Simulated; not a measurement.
# Sn2Au2Mg2, PBE: a self-consistent calculation at fixed positions

Program: an electronic-structure code (development build), plane waves with its own PAW datasets. The cell is strained, with displaced atoms. It was generated, and needn't be a real material.

## Input

Lengths are in Å, energies in eV and positions fractional. Keys for the starting density, mixing and convergence are left out.

```yaml
crystal:
  lattice:
    - [-3.149443, 6.500647, 2.984741]
    - [3.312748, -0.033845, 3.215737]
    - [3.263591, 3.299742, 0.015311]
  atoms:
    - { symbol: Sn, position: [0.010627, 0.028586, 0.913689] }
    - { symbol: Sn, position: [0.498581, 0.476999, 0.998495] }
    - { symbol: Au, position: [0.117742, 0.397526, 0.206819] }
    - { symbol: Au, position: [0.658709, 0.858514, 0.231233] }
    - { symbol: Mg, position: [0.261236, 0.712041, 0.53791] }
    - { symbol: Mg, position: [0.718745, 0.179176, 0.543223] }
kpoints:
  mp_grid: { grid: [3, 5, 5], shift: [0.0, 0.5, 0.0] }
magnetization:
  spin_polarized: false
scf:
  occupations: { method: fermi_dirac }
  lower_state_search: "off"
hamiltonian:
  pseudopotentials: { kind: paw }
  xc: pbe
basis:
  ecutwfc: 420
```

## Result

- Free energy: -42196.5968 eV per cell, -7032.7661 eV per atom (its zero depends on the PAW datasets)
- Energy extrapolated to zero smearing: -42196.5601 eV per cell
- Valence electrons: 86
- k-points at the start of the run: 38
- Spin: not polarised

Electrons near each atom are the smooth valence density's integral over a sphere (radii in Å: Sn 1.40, Au 1.40, Mg 1.40). The spheres may overlap, only waves up to 11 Å⁻¹ are summed, and the values aren't ionic charges.

| Atom | Electrons |
|---|---|
| Sn 1 | 12.37 |
| Sn 2 | 12.28 |
| Au 3 | 18.01 |
| Au 4 | 18.04 |
| Mg 5 | 9.00 |
| Mg 6 | 9.03 |

Long-wave Fourier components of the smooth valence density, as its integral over the cell times exp(-iG·r), in electrons:

| h k l | d, Å | Re | Im |
|---|---|---|---|
| 1 0 0 | 7.244 | 0.95 | 1.80 |
| 1 0 1 | 3.970 | 5.26 | 0.37 |
| 0 1 1 | 3.953 | -1.17 | 2.94 |
| 0 1 0 | 3.892 | -0.94 | -0.14 |
| 1 -1 0 | 3.802 | 6.03 | 31.0 |
| 1 1 1 | 3.748 | 1.24 | 29.5 |
| 0 0 1 | 3.723 | 8.20 | -17.9 |
| 2 0 0 | 3.622 | -0.25 | -28.7 |
| 2 0 1 | 3.282 | 7.09 | 1.16 |
| 1 -1 -1 | 3.245 | 7.29 | 1.11 |
| 1 1 0 | 3.147 | 5.19 | 7.29 |
| 2 -1 0 | 3.009 | -2.87 | 7.88 |
| 2 1 1 | 2.930 | 1.24 | 4.83 |
| 1 0 -1 | 2.899 | -0.06 | -2.88 |

This state isn't known to be the ground state.
